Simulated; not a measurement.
# Mg3GaSb, a composed functional: a self-consistent calculation at fixed positions

Program: an electronic-structure code (development build), plane waves with its own PAW datasets. The cell is a crystal's, with a point defect. It was generated, and needn't be a real material.

## Input

Lengths are in Å, energies in eV and positions fractional. Keys for the starting density, mixing and convergence are left out.

```yaml
crystal:
  lattice:
    - [2.186804, 3.750946, -0.003954]
    - [-2.197107, 3.756894, -0.002751]
    - [-0.001901, -0.00612, 6.862315]
  atoms:
    - { symbol: Mg, position: [0.011326, 0.97082, 0.993023] }
    - { symbol: Ga, position: [0.302625, 0.332747, 0.258998] }
    - { symbol: Sb, position: [0.648774, 0.667366, 0.761136] }
    - { symbol: Mg, position: [0.339168, 0.365054, 0.628144] }
    - { symbol: Mg, position: [0.646899, 0.695772, 0.410006] }
kpoints:
  mp_grid: { grid: [5, 5, 3], shift: [0.5, 0.0, 0.5] }
magnetization:
  spin_polarized: false
scf:
  occupations: { method: methfessel_paxton, width: 0.0156 }
  lower_state_search: "off"
hamiltonian:
  pseudopotentials: { kind: paw }
  xc: { exchange: { slater: 0.61, rpbe: 0.39 }, correlation: pbe }
basis:
  ecutwfc: 420
```

## Result

- Free energy: -15790.1984 eV per cell, -3158.0397 eV per atom (its zero depends on the PAW datasets)
- Energy extrapolated to zero smearing: -15790.1983 eV per cell
- Valence electrons: 58
- k-points at the start of the run: 38
- Spin: not polarised

Electrons near each atom are the smooth valence density's integral over a sphere (radii in Å: Mg 1.40, Ga 1.40, Sb 1.40). The spheres may overlap, only waves up to 11 Å⁻¹ are summed, and the values aren't ionic charges.

| Atom | Electrons |
|---|---|
| Mg 1 | 8.78 |
| Ga 2 | 11.98 |
| Sb 3 | 13.44 |
| Mg 4 | 9.27 |
| Mg 5 | 9.23 |

Long-wave Fourier components of the smooth valence density, as its integral over the cell times exp(-iG·r), in electrons:

| h k l | d, Å | Re | Im |
|---|---|---|---|
| 0 0 1 | 6.862 | -4.70 | 3.41 |
| 0 1 0 | 3.790 | -10.4 | 3.28 |
| 1 0 0 | 3.781 | -10.7 | -2.07 |
| 1 1 0 | 3.754 | -9.73 | -0.20 |
| 0 0 2 | 3.431 | -9.04 | 2.39 |
| 0 1 -1 | 3.318 | 21.6 | 2.33 |
| 0 1 1 | 3.317 | 3.62 | -1.58 |
| 1 0 -1 | 3.314 | 22.7 | 2.66 |
| 1 0 1 | 3.310 | 4.48 | -2.88 |
| 1 1 -1 | 3.296 | 4.70 | -3.30 |
| 1 1 1 | 3.291 | 19.7 | 3.49 |
| 0 1 -2 | 2.544 | 24.0 | 2.47 |
| 0 1 2 | 2.543 | 2.74 | 6.45 |
| 1 0 -2 | 2.543 | 22.1 | 3.98 |

This state isn't known to be the ground state.
